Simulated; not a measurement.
# CsN3O6, PBE: a self-consistent calculation at fixed positions

Program: an electronic-structure code (development build), plane waves with its own PAW datasets. The cell is a crystal's, with a point defect. It was generated, and needn't be a real material.

## Input

Lengths are in Å, energies in eV and positions fractional. Keys for the starting density, mixing and convergence are left out.

```yaml
crystal:
  lattice:
    - [5.694822, 0.058983, -0.010196]
    - [0.058983, 5.672335, -0.02225]
    - [-0.010196, -0.02225, 5.479627]
  atoms:
    - { symbol: Cs, position: [0.00295, 0.008159, 0.001763] }
    - { symbol: "N", position: [0.006983, 0.501532, 0.500902] }
    - { symbol: "N", position: [0.502464, 0.00412, 0.492981] }
    - { symbol: "N", position: [0.494912, 0.500552, 0.998878] }
    - { symbol: O, position: [0.00466, 0.242622, 0.5008] }
    - { symbol: O, position: [0.996811, 0.759251, 0.497114] }
    - { symbol: O, position: [0.506853, 0.004072, 0.243342] }
    - { symbol: O, position: [0.501691, 0.001186, 0.760038] }
    - { symbol: O, position: [0.2404, 0.498071, 0.000315] }
    - { symbol: O, position: [0.764527, 0.501272, 0.99383] }
kpoints:
  mp_grid: { grid: [3, 3, 4], shift: [0.5, 0.0, 0.0] }
magnetization:
  spin_polarized: false
scf:
  occupations: { method: fermi_dirac }
  lower_state_search: "off"
hamiltonian:
  pseudopotentials: { kind: paw }
  xc: pbe
basis:
  ecutwfc: 420
```

## Result

- Free energy: -10203.8034 eV per cell, -1020.3803 eV per atom (its zero depends on the PAW datasets)
- Energy extrapolated to zero smearing: -10203.5314 eV per cell
- Valence electrons: 60
- k-points at the start of the run: 19
- Spin: not polarised

Electrons near each atom are the smooth valence density's integral over a sphere (radii in Å: Cs 1.40, N 1.02, O 0.95). The spheres may overlap, only waves up to 11 Å⁻¹ are summed, and the values aren't ionic charges.

| Atom | Electrons |
|---|---|
| Cs 1 | 6.70 |
| N 2 | 4.76 |
| N 3 | 4.96 |
| N 4 | 4.69 |
| O 5 | 5.44 |
| O 6 | 5.44 |
| O 7 | 5.56 |
| O 8 | 5.43 |
| O 9 | 5.46 |
| O 10 | 5.37 |

Long-wave Fourier components of the smooth valence density, as its integral over the cell times exp(-iG·r), in electrons:

| h k l | d, Å | Re | Im |
|---|---|---|---|
| 1 0 0 | 5.694 | 2.97 | -0.12 |
| 0 1 0 | 5.671 | 2.53 | -0.59 |
| 0 0 1 | 5.479 | 2.59 | -0.03 |
| 1 1 0 | 4.061 | -9.48 | 0.55 |
| 1 -1 0 | 3.977 | -8.78 | 0.47 |
| 0 1 -1 | 3.956 | -8.99 | 0.25 |
| 1 0 -1 | 3.955 | -8.70 | -0.04 |
| 1 0 1 | 3.941 | -8.78 | 0.03 |
| 0 1 1 | 3.925 | -8.96 | -0.60 |
| 1 1 -1 | 3.275 | 11.3 | -0.52 |
| 1 1 1 | 3.250 | 12.3 | -0.42 |
| 1 -1 1 | 3.223 | 11.6 | 0.20 |
| 1 -1 -1 | 3.214 | 11.2 | 0.07 |
| 2 0 0 | 2.847 | 19.5 | -0.56 |

This state isn't known to be the ground state.
